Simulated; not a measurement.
# Nb4K4O12, PBE: a self-consistent calculation at fixed positions

Program: an electronic-structure code (development build), plane waves with its own PAW datasets. The cell is a slab in vacuum. It was generated, and needn't be a real material.

## Input

Lengths are in Å, energies in eV and positions fractional. Keys for the starting density, mixing and convergence are left out.

```yaml
crystal:
  lattice:
    - [4.112752, 0.0, 0.0]
    - [0.125196, -4.155868, 0.0]
    - [0.0, 0.0, 26.639827]
  atoms:
    - { symbol: Nb, position: [0.992152, 0.01921, 0.036089] }
    - { symbol: Nb, position: [0.011683, 0.00669, 0.195267] }
    - { symbol: Nb, position: [0.006521, 0.993751, 0.347692] }
    - { symbol: Nb, position: [0.9885, 0.021035, 0.50272] }
    - { symbol: K, position: [0.489236, 0.523384, 0.116606] }
    - { symbol: K, position: [0.511094, 0.551323, 0.272342] }
    - { symbol: K, position: [0.534773, 0.560004, 0.430745] }
    - { symbol: K, position: [0.542895, 0.546322, 0.588585] }
    - { symbol: O, position: [0.468569, 0.019423, 0.038149] }
    - { symbol: O, position: [0.492106, 0.026035, 0.195201] }
    - { symbol: O, position: [0.533126, 0.020299, 0.356716] }
    - { symbol: O, position: [0.513403, 0.044165, 0.508824] }
    - { symbol: O, position: [0.997451, 0.020222, 0.123246] }
    - { symbol: O, position: [0.026613, 0.04134, 0.279974] }
    - { symbol: O, position: [0.025265, 0.063643, 0.438435] }
    - { symbol: O, position: [0.050111, 0.048145, 0.593677] }
    - { symbol: O, position: [0.00537, 0.540716, 0.039869] }
    - { symbol: O, position: [0.997727, 0.571589, 0.196854] }
    - { symbol: O, position: [0.030202, 0.553866, 0.356124] }
    - { symbol: O, position: [0.033991, 0.547254, 0.511823] }
kpoints:
  mp_grid: { grid: [5, 4, 1], shift: [0.0, 0.5, 0.0] }
magnetization:
  spin_polarized: false
scf:
  occupations: { method: fermi_dirac }
  lower_state_search: "off"
hamiltonian:
  pseudopotentials: { kind: paw }
  xc: pbe
basis:
  ecutwfc: 420
```

## Result

- Free energy: -31183.5862 eV per cell, -1559.1793 eV per atom (its zero depends on the PAW datasets)
- Energy extrapolated to zero smearing: -31183.4347 eV per cell
- Valence electrons: 160
- k-points at the start of the run: 10
- Spin: not polarised

Electrons near each atom are the smooth valence density's integral over a sphere (radii in Å: Nb 1.40, K 1.40, O 0.95). The spheres may overlap, only waves up to 11 Å⁻¹ are summed, and the values aren't ionic charges.

| Atom | Electrons |
|---|---|
| Nb 1 | 11.34 |
| Nb 2 | 11.93 |
| Nb 3 | 12.03 |
| Nb 4 | 12.08 |
| K 5 | 7.87 |
| K 6 | 7.88 |
| K 7 | 7.89 |
| K 8 | 7.83 |
| O 9 | 5.65 |
| O 10 | 5.69 |
| O 11 | 5.68 |
| O 12 | 5.68 |
| O 13 | 5.65 |
| O 14 | 5.76 |
| O 15 | 5.82 |
| O 16 | 5.37 |
| O 17 | 5.63 |
| O 18 | 5.75 |
| O 19 | 5.72 |
| O 20 | 5.66 |

Long-wave Fourier components of the smooth valence density, as its integral over the cell times exp(-iG·r), in electrons:

| h k l | d, Å | Re | Im |
|---|---|---|---|
| 0 0 1 | 26.640 | -24.9 | -70.9 |
| 0 0 2 | 13.320 | 23.3 | -17.7 |
| 0 0 3 | 8.880 | -8.48 | -6.19 |
| 0 0 4 | 6.660 | 8.43 | -18.9 |
| 0 0 5 | 5.328 | 8.68 | -0.44 |
| 0 0 6 | 4.440 | 15.8 | -23.0 |
| 0 1 0 | 4.156 | 31.1 | 2.75 |
| 1 0 0 | 4.111 | 29.8 | -2.09 |
| 0 1 1 | 4.106 | 1.68 | -15.9 |
| 0 1 -1 | 4.106 | -4.57 | 15.7 |
| 1 0 1 | 4.063 | -2.88 | -16.4 |
| 1 0 -1 | 4.063 | 0.08 | 13.1 |
| 0 1 2 | 3.967 | 4.88 | -3.36 |
| 0 1 -2 | 3.967 | 6.43 | -2.41 |

This state isn't known to be the ground state.
